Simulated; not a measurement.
# SnB2O5Mg, RPBE: a self-consistent calculation at fixed positions

Program: an electronic-structure code (development build), plane waves with its own PAW datasets. The cell is a crystal's, with a point defect. It was generated, and needn't be a real material.

## Input

Lengths are in Å, energies in eV and positions fractional. Keys for the starting density, mixing and convergence are left out.

```yaml
crystal:
  lattice:
    - [2.291959, 3.972185, 0.004156]
    - [-2.322832, 3.990009, 0.006076]
    - [-2.314571, 1.342187, 4.901162]
  atoms:
    - { symbol: Sn, position: [0.551885, 0.954322, 0.507335] }
    - { symbol: B, position: [0.246605, 0.450537, 0.79476] }
    - { symbol: B, position: [0.72878, 0.558712, 0.198084] }
    - { symbol: O, position: [0.510905, 0.252999, 0.724353] }
    - { symbol: O, position: [0.224348, 0.778961, 0.724835] }
    - { symbol: O, position: [0.964952, 0.513432, 0.748166] }
    - { symbol: O, position: [0.738789, 0.236408, 0.231831] }
    - { symbol: O, position: [0.055935, 0.46028, 0.275098] }
    - { symbol: Mg, position: [0.958491, 0.046283, 0.984453] }
kpoints:
  mp_grid: { grid: [5, 5, 4], shift: [0.5, 0.0, 0.5] }
magnetization:
  spin_polarized: false
scf:
  occupations: { method: gaussian, width: 0.0183 }
  lower_state_search: "off"
hamiltonian:
  pseudopotentials: { kind: paw }
  xc: rpbe
basis:
  ecutwfc: 420
```

## Result

- Free energy: -11119.2967 eV per cell, -1235.4774 eV per atom (its zero depends on the PAW datasets)
- Energy extrapolated to zero smearing: -11119.2967 eV per cell
- Valence electrons: 60
- k-points at the start of the run: 50
- Spin: not polarised

Electrons near each atom are the smooth valence density's integral over a sphere (radii in Å: Sn 1.40, B 1.15, O 0.95, Mg 1.40). The spheres may overlap, only waves up to 11 Å⁻¹ are summed, and the values aren't ionic charges.

| Atom | Electrons |
|---|---|
| Sn 1 | 12.67 |
| B 2 | 6.98 |
| B 3 | 4.38 |
| O 4 | 6.03 |
| O 5 | 5.94 |
| O 6 | 6.27 |
| O 7 | 5.94 |
| O 8 | 5.92 |
| Mg 9 | 9.49 |

Long-wave Fourier components of the smooth valence density, as its integral over the cell times exp(-iG·r), in electrons:

| h k l | d, Å | Re | Im |
|---|---|---|---|
| 0 0 1 | 4.899 | -3.30 | 6.67 |
| 0 1 1 | 3.867 | -7.28 | -3.99 |
| 1 0 0 | 3.841 | 3.25 | 4.80 |
| 1 1 0 | 3.840 | -2.21 | 5.54 |
| 0 1 0 | 3.514 | 4.71 | -5.11 |
| 1 1 1 | 3.504 | 11.2 | -0.65 |
| 1 0 -1 | 3.498 | 6.38 | 3.45 |
| 0 1 2 | 2.710 | 22.3 | 4.12 |
| 1 0 1 | 2.700 | 20.5 | -1.53 |
| 1 1 -1 | 2.696 | 18.7 | -1.80 |
| 0 0 2 | 2.449 | -7.38 | -1.61 |
| 0 1 -1 | 2.368 | 4.17 | -4.72 |
| 1 1 2 | 2.367 | 0.48 | -5.22 |
| 1 0 -2 | 2.364 | -4.69 | -0.12 |

This state isn't known to be the ground state.
